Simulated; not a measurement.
# Mg2, LDA: a self-consistent calculation at fixed positions

Program: an electronic-structure code (development build), plane waves with its own PAW datasets. The cell matches entry 9008506 of the Crystallography Open Database, at 1.025 times its volume per atom.

## Input

Lengths are in Å, energies in eV and positions fractional. Keys for the starting density, mixing and convergence are left out.

```yaml
crystal:
  lattice:
    - [3.23588359, 0.0, 0.0]
    - [-1.61794684, 2.80235805, 0.0]
    - [0.0, 0.0, 5.25353783]
  atoms:
    - { symbol: Mg, position: [0.33333, 0.66667, 0.25] }
    - { symbol: Mg, position: [0.66666, 0.33333, 0.75] }
kpoints:
  mp_grid: { grid: [6, 6, 4], shift: [0.0, 0.0, 0.0] }
magnetization:
  spin_polarized: false
scf:
  occupations: { method: fermi_dirac }
hamiltonian:
  pseudopotentials: { kind: paw }
  xc: lda
basis:
  ecutwfc: 420
```

## Result

- Free energy: -3803.1117 eV per cell, -1901.5558 eV per atom (its zero depends on the PAW datasets)
- Energy extrapolated to zero smearing: -3803.0932 eV per cell
- Valence electrons: 20
- k-points at the start of the run: 21
- Spin: not polarised

Electrons near each atom are the smooth valence density's integral over a sphere (radii in Å: Mg 1.40). The spheres may overlap, only waves up to 11 Å⁻¹ are summed, and the values aren't ionic charges.

| Atom | Electrons |
|---|---|
| Mg 1 | 8.87 |
| Mg 2 | 8.87 |

Long-wave Fourier components of the smooth valence density, as its integral over the cell times exp(-iG·r), in electrons:

| h k l | d, Å | Re | Im |
|---|---|---|---|
| 1 0 0 | 2.802 | -6.85 | 0.00 |
| 1 -1 0 | 2.802 | -6.85 | 0.00 |
| 0 1 0 | 2.802 | -6.85 | 0.00 |
| 0 0 2 | 2.627 | -13.3 | 0.00 |
| 1 0 1 | 2.473 | -11.1 | 0.00 |
| 1 0 -1 | 2.473 | 11.1 | 0.00 |
| 1 -1 1 | 2.473 | 11.1 | 0.00 |
| 1 -1 -1 | 2.473 | -11.1 | 0.00 |
| 0 1 1 | 2.473 | 11.1 | 0.00 |
| 0 1 -1 | 2.473 | -11.1 | 0.00 |
| 1 0 2 | 1.917 | 5.62 | 0.00 |
| 1 0 -2 | 1.917 | 5.62 | 0.00 |
| 1 -1 2 | 1.917 | 5.62 | 0.00 |
| 1 -1 -2 | 1.917 | 5.62 | 0.00 |

This state isn't known to be the ground state.
